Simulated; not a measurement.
# NiNbF6, PBE: a self-consistent calculation at fixed positions

Program: an electronic-structure code (development build), plane waves with its own PAW datasets. The cell is a known structure type with other elements put in, at an estimated volume. It was generated, and needn't be a real material.

## Input

Lengths are in Å, energies in eV and positions fractional. Keys for the starting density, mixing and convergence are left out.

```yaml
crystal:
  lattice:
    - [5.33378226, 0.0, 0.0]
    - [-2.66689163, 4.61919402, 0.0]
    - [0.0, -3.07945968, 4.75401913]
  atoms:
    - { symbol: Ni, position: [0.5, 0.0, 0.5], spin: 2, spin_axis: [1.0, 0.0, 0.0] }
    - { symbol: Nb, position: [0.0, 0.0, 0.0], spin: 1, spin_axis: [-0.5, 0.86602, 0.0] }
    - { symbol: F, position: [0.3427, 0.4819, 0.2427] }
    - { symbol: F, position: [0.7608, 0.1035, 0.2427] }
    - { symbol: F, position: [0.1392, 0.9, 0.2427] }
    - { symbol: F, position: [0.6573, 0.5181, 0.7573] }
    - { symbol: F, position: [0.2392, 0.8965, 0.7573] }
    - { symbol: F, position: [0.8608, 0.1, 0.7573] }
kpoints:
  mp_grid: { grid: [4, 5, 4], shift: [0.0, 0.0, 0.5] }
magnetization:
  noncollinear: true
  spin_orbit: false
scf:
  occupations: { method: fermi_dirac }
hamiltonian:
  pseudopotentials: { kind: paw }
  xc: pbe
basis:
  ecutwfc: 420
```

## Result

- Free energy: -15245.9789 eV per cell, -1905.7474 eV per atom (its zero depends on the PAW datasets)
- Energy extrapolated to zero smearing: -15245.9174 eV per cell
- Valence electrons: 73
- k-points at the start of the run: 40
- Spin: spinor wavefunctions
- Total spin moment of the cell: about (1.0, 0.0, 0.0) μB

Electrons near each atom are the smooth valence density's integral over a sphere (radii in Å: Ni 1.38, Nb 1.40, F 0.96). The spheres may overlap, only waves up to 11 Å⁻¹ are summed, and the values aren't ionic charges. The spin moments are the program's own, under a smooth weight round each atom that overlaps its neighbours', so an atom can show some of a neighbour's spin and they needn't add up to the total.

| Atom | Electrons | Spin moment (x, y, z), μB |
|---|---|---|
| Ni 1 | 17.27 | 1.32, -0.01, 0.00 |
| Nb 2 | 11.98 | -0.33, 0.00, 0.00 |
| F 3 | 6.73 | 0.02, 0.00, 0.00 |
| F 4 | 6.73 | 0.02, 0.00, 0.00 |
| F 5 | 6.73 | 0.02, 0.00, 0.00 |
| F 6 | 6.73 | 0.02, 0.00, 0.00 |
| F 7 | 6.73 | 0.02, 0.00, 0.00 |
| F 8 | 6.73 | 0.02, 0.00, 0.00 |

Long-wave Fourier components of the smooth valence density, as the integral over the cell of the density times exp(-iG·r), in electrons:

| h k l | d, Å | Re | Im |
|---|---|---|---|
| 0 0 1 | 4.754 | -4.59 | 0.00 |
| 1 -1 0 | 4.394 | -4.46 | 0.00 |
| 0 1 -1 | 4.394 | -4.46 | 0.00 |
| 1 0 0 | 4.394 | -4.46 | 0.00 |
| 1 0 -1 | 3.877 | 30.4 | 0.00 |
| 1 -1 1 | 3.877 | 30.4 | 0.00 |
| 0 1 0 | 3.877 | 30.4 | 0.00 |
| 0 1 -2 | 2.822 | 13.0 | 0.00 |
| 1 0 1 | 2.822 | 13.0 | 0.00 |
| 1 -1 -1 | 2.822 | 13.0 | 0.00 |
| 1 -2 1 | 2.667 | 5.27 | 0.00 |
| 2 -1 0 | 2.667 | 5.27 | 0.00 |
| 1 1 -1 | 2.667 | 5.27 | 0.00 |
| 1 0 -2 | 2.427 | -7.94 | 0.00 |

This state isn't known to be the ground state.
